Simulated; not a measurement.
# Al, PBE: a self-consistent calculation at fixed positions

Program: an electronic-structure code (development build), plane waves with its own PAW datasets. The system is an isolated atom, molecule or cluster in a periodic box.

## Input

Lengths are in Å, energies in eV and positions fractional. Keys for the starting density, mixing and convergence are left out.

```yaml
crystal:
  lattice:
    - [11.043116, 0.0, 0.0]
    - [0.0, 10.770718, 0.0]
    - [0.0, 0.0, 10.757435]
  atoms:
    - { symbol: Al, position: [0.5, 0.5, 0.5], spin: 1.0 }
kpoints:
  mp_grid: { grid: [1, 1, 1], shift: [0.0, 0.0, 0.0] }
magnetization:
  spin_polarized: true
scf:
  occupations: { method: fermi_dirac }
hamiltonian:
  pseudopotentials: { kind: paw }
  xc: pbe
basis:
  ecutwfc: 420
```

## Result

- Free energy: -534.1428 eV per cell, -534.1428 eV per atom (its zero depends on the PAW datasets)
- Energy extrapolated to zero smearing: -534.0471 eV per cell
- Valence electrons: 3
- k-points at the start of the run: 1
- Spin: collinear
- Total spin moment of the cell: about 1.0 μB

Electrons near each atom are the smooth valence density's integral over a sphere (radii in Å: Al 1.40). The spheres may overlap, only waves up to 11 Å⁻¹ are summed, and the values aren't ionic charges. The spin moments are the program's own, from other spheres that don't overlap.

| Atom | Electrons | Spin moment, μB |
|---|---|---|
| Al 1 | 1.54 | 1.00 |

Long-wave Fourier components of the smooth valence density, as its integral over the cell times exp(-iG·r), in electrons:

| h k l | d, Å | Re | Im |
|---|---|---|---|
| 1 0 0 | 11.043 | -2.60 | 0.00 |
| 0 1 0 | 10.771 | -2.58 | 0.00 |
| 0 0 1 | 10.757 | -2.58 | 0.00 |
| 1 1 0 | 7.711 | 2.24 | 0.00 |
| 1 -1 0 | 7.711 | 2.24 | 0.00 |
| 1 0 1 | 7.706 | 2.24 | 0.00 |
| 1 0 -1 | 7.706 | 2.24 | 0.00 |
| 0 1 1 | 7.611 | 2.23 | 0.00 |
| 0 1 -1 | 7.611 | 2.23 | 0.00 |
| 1 1 1 | 6.267 | -1.94 | 0.00 |
| 1 1 -1 | 6.267 | -1.94 | 0.00 |
| 1 -1 1 | 6.267 | -1.94 | 0.00 |
| 1 -1 -1 | 6.267 | -1.94 | 0.00 |
| 2 0 0 | 5.522 | 1.71 | 0.00 |

This state isn't known to be the ground state.
